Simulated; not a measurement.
# N2O2CH4, LDA: a self-consistent calculation at fixed positions

Program: an electronic-structure code (development build), plane waves with its own PAW datasets. The system is an isolated atom, molecule or cluster in a periodic box.

## Input

Lengths are in Å, energies in eV and positions fractional. Keys for the starting density, mixing and convergence are left out.

```yaml
crystal:
  lattice:
    - [11.163105, 0.0, 0.0]
    - [0.0, 12.234735, 0.0]
    - [0.0, 0.0, 12.448235]
  atoms:
    - { symbol: "N", position: [0.417614879, 0.484802482, 0.585965199] }
    - { symbol: "N", position: [0.444384003, 0.39981666, 0.632102911] }
    - { symbol: O, position: [0.501368872, 0.546418179, 0.536474053] }
    - { symbol: C, position: [0.511797924, 0.509146115, 0.426362161] }
    - { symbol: O, position: [0.410250502, 0.544108532, 0.367897089] }
    - { symbol: H, position: [0.532281628, 0.374317006, 0.631123039] }
    - { symbol: H, position: [0.589749498, 0.54576971, 0.392039324] }
    - { symbol: H, position: [0.518570189, 0.423871767, 0.424822055] }
    - { symbol: H, position: [0.410342404, 0.625682994, 0.369873547] }
kpoints:
  mp_grid: { grid: [1, 1, 1], shift: [0.0, 0.0, 0.0] }
magnetization:
  spin_polarized: false
scf:
  occupations: { method: gaussian, width: 0.0642 }
  lower_state_search: "off"
hamiltonian:
  pseudopotentials: { kind: paw }
  xc: lda
basis:
  ecutwfc: 420
```

## Result

- Free energy: -2158.9710 eV per cell, -239.8857 eV per atom (its zero depends on the PAW datasets)
- Energy extrapolated to zero smearing: -2158.9710 eV per cell
- Valence electrons: 30
- k-points at the start of the run: 1
- Spin: not polarised

Electrons near each atom are the smooth valence density's integral over a sphere (radii in Å: N 1.02, O 0.95, C 1.06, H 0.66). The spheres may overlap, only waves up to 11 Å⁻¹ are summed, and the values aren't ionic charges.

| Atom | Electrons |
|---|---|
| N 1 | 5.72 |
| N 2 | 5.52 |
| O 3 | 5.98 |
| C 4 | 4.94 |
| O 5 | 5.93 |
| H 6 | 0.92 |
| H 7 | 0.90 |
| H 8 | 0.93 |
| H 9 | 0.96 |

Long-wave Fourier components of the smooth valence density, as its integral over the cell times exp(-iG·r), in electrons:

| h k l | d, Å | Re | Im |
|---|---|---|---|
| 0 0 1 | 12.448 | -23.5 | 0.45 |
| 0 1 0 | 12.235 | -27.1 | 0.00 |
| 1 0 0 | 11.163 | -26.8 | -6.81 |
| 0 1 1 | 8.726 | 25.5 | -0.29 |
| 0 1 -1 | 8.726 | 17.4 | -0.61 |
| 1 0 1 | 8.311 | 21.3 | 4.04 |
| 1 0 -1 | 8.311 | 21.0 | 5.44 |
| 1 1 0 | 8.246 | 24.1 | 6.22 |
| 1 -1 0 | 8.246 | 24.3 | 6.05 |
| 1 1 1 | 6.875 | -22.7 | -5.34 |
| 1 1 -1 | 6.875 | -15.6 | -2.49 |
| 1 -1 1 | 6.875 | -15.9 | -3.03 |
| 1 -1 -1 | 6.875 | -22.8 | -6.32 |
| 0 0 2 | 6.224 | 8.79 | -1.22 |

This state isn't known to be the ground state.
